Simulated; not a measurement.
# H8Rh2Mg4, PBE: a self-consistent calculation at fixed positions

Program: an electronic-structure code (development build), plane waves with its own PAW datasets. The cell is a known structure type with other elements put in, then strained and with its atoms displaced. It was generated, and needn't be a real material.

## Input

Lengths are in Å, energies in eV and positions fractional. Keys for the starting density, mixing and convergence are left out.

```yaml
crystal:
  lattice:
    - [3.317482, 3.412669, -0.019784]
    - [3.080577, -3.17266, 0.069661]
    - [0.315762, 0.105693, -6.763533]
  atoms:
    - { symbol: H, position: [0.246829, 0.285974, 0.504709] }
    - { symbol: H, position: [0.758798, 0.755065, 0.486345] }
    - { symbol: Rh, position: [0.003034, 0.988523, 0.996748] }
    - { symbol: H, position: [0.246651, 0.239908, 0.887283] }
    - { symbol: H, position: [0.739749, 0.762761, 0.099444] }
    - { symbol: H, position: [0.433983, 0.428679, 0.286851] }
    - { symbol: H, position: [0.60661, 0.587696, 0.707609] }
    - { symbol: H, position: [0.231842, 0.768496, 0.005516] }
    - { symbol: H, position: [0.75744, 0.209554, 0.99423] }
    - { symbol: Rh, position: [0.494155, 0.479548, 0.477431] }
    - { symbol: Mg, position: [0.570312, 0.007753, 0.763219] }
    - { symbol: Mg, position: [0.980712, 0.426889, 0.236015] }
    - { symbol: Mg, position: [0.408782, 0.977481, 0.237817] }
    - { symbol: Mg, position: [0.016098, 0.595979, 0.728181] }
kpoints:
  mp_grid: { grid: [4, 4, 3], shift: [0.0, 0.5, 0.5] }
magnetization:
  spin_polarized: false
scf:
  occupations: { method: fermi_dirac }
  lower_state_search: "off"
hamiltonian:
  pseudopotentials: { kind: paw }
  xc: pbe
basis:
  ecutwfc: 420
```

## Result

- Free energy: -20629.2434 eV per cell, -1473.5174 eV per atom (its zero depends on the PAW datasets)
- Energy extrapolated to zero smearing: -20629.2187 eV per cell
- Valence electrons: 82
- k-points at the start of the run: 24
- Spin: not polarised

Electrons near each atom are the smooth valence density's integral over a sphere (radii in Å: H 0.66, Rh 1.40, Mg 1.40). The spheres may overlap, only waves up to 11 Å⁻¹ are summed, and the values aren't ionic charges.

| Atom | Electrons |
|---|---|
| H 1 | 0.83 |
| H 2 | 0.66 |
| Rh 3 | 17.04 |
| H 4 | 0.68 |
| H 5 | 0.69 |
| H 6 | 0.96 |
| H 7 | 0.71 |
| H 8 | 0.81 |
| H 9 | 0.77 |
| Rh 10 | 17.10 |
| Mg 11 | 9.04 |
| Mg 12 | 9.02 |
| Mg 13 | 9.07 |
| Mg 14 | 9.02 |

Long-wave Fourier components of the smooth valence density, as its integral over the cell times exp(-iG·r), in electrons:

| h k l | d, Å | Re | Im |
|---|---|---|---|
| 0 0 1 | 6.764 | 2.13 | -1.94 |
| 1 0 0 | 4.752 | 0.84 | -1.39 |
| 0 1 0 | 4.421 | 1.17 | 1.14 |
| 1 0 1 | 3.979 | 19.0 | 2.08 |
| 1 0 -1 | 3.803 | 29.8 | -1.30 |
| 0 1 1 | 3.712 | 20.9 | 4.36 |
| 0 1 -1 | 3.689 | 33.1 | -1.05 |
| 0 0 2 | 3.382 | -4.19 | 0.72 |
| 1 -1 0 | 3.285 | -0.93 | -3.33 |
| 1 1 0 | 3.191 | -1.78 | 2.04 |
| 1 -1 1 | 2.988 | -2.49 | -0.25 |
| 1 1 1 | 2.928 | -13.9 | -4.11 |
| 1 -1 -1 | 2.923 | -2.57 | 1.46 |
| 1 1 -1 | 2.845 | 15.6 | -0.49 |

This state isn't known to be the ground state.
